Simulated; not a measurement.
# Cu2Se2, r2SCAN: a self-consistent calculation at fixed positions

Program: an electronic-structure code (development build), plane waves with its own PAW datasets. The cell is a known structure type with other elements put in, at an estimated volume. It was generated, and needn't be a real material.

## Input

Lengths are in Å, energies in eV and positions fractional. Keys for the starting density, mixing and convergence are left out.

```yaml
crystal:
  lattice:
    - [5.36128761, 2.68064381, 2.68064381]
    - [2.68064381, 5.36128761, 2.68064381]
    - [2.68064381, 2.68064381, 5.36128761]
  atoms:
    - { symbol: Cu, position: [0.0, 0.0, 0.0], spin: 1.0 }
    - { symbol: Cu, position: [0.5, 0.5, 0.5], spin: 1.0 }
    - { symbol: Se, position: [0.25, 0.25, 0.25] }
    - { symbol: Se, position: [0.75, 0.75, 0.75] }
kpoints:
  mp_grid: { grid: [6, 6, 6], shift: [0.5, 0.5, 0.5] }
magnetization:
  spin_polarized: true
scf:
  occupations: { method: gaussian, width: 0.0449 }
hamiltonian:
  pseudopotentials: { kind: paw }
  xc: r2scan
basis:
  ecutwfc: 500
```

## Result

- Free energy: -24218.7987 eV per cell, -6054.6997 eV per atom (its zero depends on the PAW datasets)
- Energy extrapolated to zero smearing: -24218.7974 eV per cell
- Valence electrons: 70
- k-points at the start of the run: 28
- Spin: collinear, with every site's spin moment under 0.01 μB

Electrons near each atom are the smooth valence density's integral over a sphere (radii in Å: Cu 1.40, Se 1.40). The spheres may overlap, only waves up to 11 Å⁻¹ are summed, and the values aren't ionic charges.

| Atom | Electrons |
|---|---|
| Cu 1 | 18.32 |
| Cu 2 | 18.32 |
| Se 3 | 15.05 |
| Se 4 | 15.05 |

Long-wave Fourier components of the smooth valence density, as the integral over the cell of the density times exp(-iG·r), in electrons:

| h k l | d, Å | Re | Im |
|---|---|---|---|
| 2 2 2 | 3.095 | 7.27 | 0.00 |
| 0 1 1 | 3.095 | 7.30 | 0.00 |
| 1 0 1 | 3.095 | 7.30 | 0.00 |
| 1 1 0 | 3.095 | 7.30 | 0.00 |
| 1 1 2 | 2.681 | 47.6 | 0.00 |
| 1 2 1 | 2.681 | 47.6 | 0.00 |
| 2 1 1 | 2.681 | 47.6 | 0.00 |
| 2 3 3 | 1.895 | 36.6 | 0.00 |
| 3 3 2 | 1.895 | 36.6 | 0.00 |
| 3 2 3 | 1.895 | 36.6 | 0.00 |
| 0 1 -1 | 1.895 | 36.6 | 0.00 |
| 1 0 -1 | 1.895 | 36.6 | 0.00 |
| 1 -1 0 | 1.895 | 36.6 | 0.00 |
| 3 4 3 | 1.617 | 6.57 | 0.00 |

This state isn't known to be the ground state.
